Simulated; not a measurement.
# S4Sn4Sb2, PBE: a self-consistent calculation at fixed positions

Program: an electronic-structure code (development build), plane waves with its own PAW datasets. The cell is a known structure type with other elements put in, at an estimated volume. It was generated, and needn't be a real material.

## Input

Lengths are in Å, energies in eV and positions fractional. Keys for the starting density, mixing and convergence are left out.

```yaml
crystal:
  lattice:
    - [6.905398, 0.0, 0.0]
    - [0.0, 3.376009, 0.0]
    - [-2.64261, 0.0, 9.565895]
  atoms:
    - { symbol: S, position: [0.2783, 0.25, 0.9891] }
    - { symbol: S, position: [0.7217, 0.75, 0.0109] }
    - { symbol: Sn, position: [0.6645, 0.25, 0.4802] }
    - { symbol: Sn, position: [0.3355, 0.75, 0.5198] }
    - { symbol: Sb, position: [0.9971, 0.25, 0.3378] }
    - { symbol: Sb, position: [0.0029, 0.75, 0.6622] }
    - { symbol: S, position: [0.526, 0.25, 0.6933] }
    - { symbol: S, position: [0.474, 0.75, 0.3067] }
    - { symbol: Sn, position: [0.8943, 0.25, 0.8857] }
    - { symbol: Sn, position: [0.1057, 0.75, 0.1143] }
kpoints:
  mp_grid: { grid: [3, 5, 2], shift: [0.0, 0.5, 0.0] }
magnetization:
  spin_polarized: false
scf:
  occupations: { method: fermi_dirac, width: 0.0759 }
  lower_state_search: "off"
hamiltonian:
  pseudopotentials: { kind: paw }
  xc: pbe
basis:
  ecutwfc: 420
```

## Result

- Free energy: -40670.9194 eV per cell, -4067.0919 eV per atom (its zero depends on the PAW datasets)
- Energy extrapolated to zero smearing: -40670.8787 eV per cell
- Valence electrons: 110
- k-points at the start of the run: 12
- Spin: not polarised

Electrons near each atom are the smooth valence density's integral over a sphere (radii in Å: S 1.32, Sn 1.40, Sb 1.40). The spheres may overlap, only waves up to 11 Å⁻¹ are summed, and the values aren't ionic charges.

| Atom | Electrons |
|---|---|
| S 1 | 5.27 |
| S 2 | 5.27 |
| Sn 3 | 12.43 |
| Sn 4 | 12.43 |
| Sb 5 | 13.08 |
| Sb 6 | 13.08 |
| S 7 | 5.40 |
| S 8 | 5.40 |
| Sn 9 | 12.40 |
| Sn 10 | 12.40 |

Long-wave Fourier components of the smooth valence density, as its integral over the cell times exp(-iG·r), in electrons:

| h k l | d, Å | Re | Im |
|---|---|---|---|
| 0 0 1 | 9.566 | -13.8 | 0.00 |
| 1 0 0 | 6.656 | 21.3 | 0.00 |
| 1 0 -1 | 6.308 | 22.1 | 0.00 |
| 1 0 1 | 4.887 | 6.19 | 0.00 |
| 0 0 2 | 4.783 | 15.4 | 0.00 |
| 1 0 -2 | 4.492 | 1.87 | 0.00 |
| 1 0 2 | 3.471 | -25.9 | 0.00 |
| 2 0 -1 | 3.440 | 4.65 | 0.00 |
| 2 0 0 | 3.328 | 14.9 | 0.00 |
| 1 0 -3 | 3.230 | 15.0 | 0.00 |
| 0 0 3 | 3.189 | 3.82 | 0.00 |
| 0 1 1 | 3.184 | -0.99 | 0.00 |
| 0 1 -1 | 3.184 | 0.99 | 0.00 |
| 2 0 -2 | 3.154 | -10.3 | 0.00 |

This state isn't known to be the ground state.
